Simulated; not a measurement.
# Sb2La4, a composed functional: a self-consistent calculation at fixed positions

Program: an electronic-structure code (development build), plane waves with its own PAW datasets. The cell is disordered. It was generated, and needn't be a real material.

## Input

Lengths are in Å, energies in eV and positions fractional. Keys for the starting density, mixing and convergence are left out.

```yaml
crystal:
  lattice:
    - [5.550039, 0.015428, -0.559647]
    - [-0.107831, 6.091971, -0.359252]
    - [0.121251, -0.011958, 6.347193]
  atoms:
    - { symbol: Sb, position: [0.645097, 0.907836, 0.346979] }
    - { symbol: Sb, position: [0.11905, 0.794794, 0.381523] }
    - { symbol: La, position: [0.495283, 0.473533, 0.526508] }
    - { symbol: La, position: [0.001746, 0.182501, 0.676148] }
    - { symbol: La, position: [0.917718, 0.698331, 0.924636] }
    - { symbol: La, position: [0.530281, 0.246376, 0.015361] }
kpoints:
  mp_grid: { grid: [3, 3, 3], shift: [0.5, 0.5, 0.5] }
magnetization:
  spin_polarized: false
scf:
  occupations: { method: fermi_dirac }
  lower_state_search: "off"
hamiltonian:
  pseudopotentials: { kind: paw }
  xc:
    exchange: { pbe: { weight: 1.0, kappa: 0.97, mu: 0.1505 } }
    correlation: lyp
basis:
  ecutwfc: 420
```

## Result

- Free energy: -37541.9222 eV per cell, -6256.9870 eV per atom (its zero depends on the PAW datasets)
- Energy extrapolated to zero smearing: -37541.7676 eV per cell
- Valence electrons: 74
- k-points at the start of the run: 14
- Spin: not polarised

Electrons near each atom are the smooth valence density's integral over a sphere (radii in Å: Sb 1.40, La 1.40). The spheres may overlap, only waves up to 11 Å⁻¹ are summed, and the values aren't ionic charges.

| Atom | Electrons |
|---|---|
| Sb 1 | 13.29 |
| Sb 2 | 13.31 |
| La 3 | 8.37 |
| La 4 | 8.39 |
| La 5 | 8.29 |
| La 6 | 8.29 |

Long-wave Fourier components of the smooth valence density, as its integral over the cell times exp(-iG·r), in electrons:

| h k l | d, Å | Re | Im |
|---|---|---|---|
| 0 0 1 | 6.315 | -13.3 | -7.52 |
| 0 1 0 | 6.091 | 7.18 | 10.1 |
| 1 0 0 | 5.559 | 0.67 | 6.47 |
| 0 1 -1 | 4.527 | -19.3 | 0.76 |
| 1 0 -1 | 4.354 | -0.80 | -3.04 |
| 0 1 1 | 4.255 | 10.1 | -18.4 |
| 1 -1 0 | 4.135 | 2.60 | -6.08 |
| 1 1 0 | 4.078 | 4.05 | 14.9 |
| 1 0 1 | 4.013 | 0.84 | 11.8 |
| 1 1 -1 | 3.596 | -18.9 | 0.61 |
| 1 -1 -1 | 3.490 | -2.28 | -16.7 |
| 1 -1 1 | 3.430 | -2.19 | -2.66 |
| 1 1 1 | 3.277 | 0.14 | 5.53 |
| 0 0 2 | 3.158 | 5.67 | 15.7 |

This state isn't known to be the ground state.
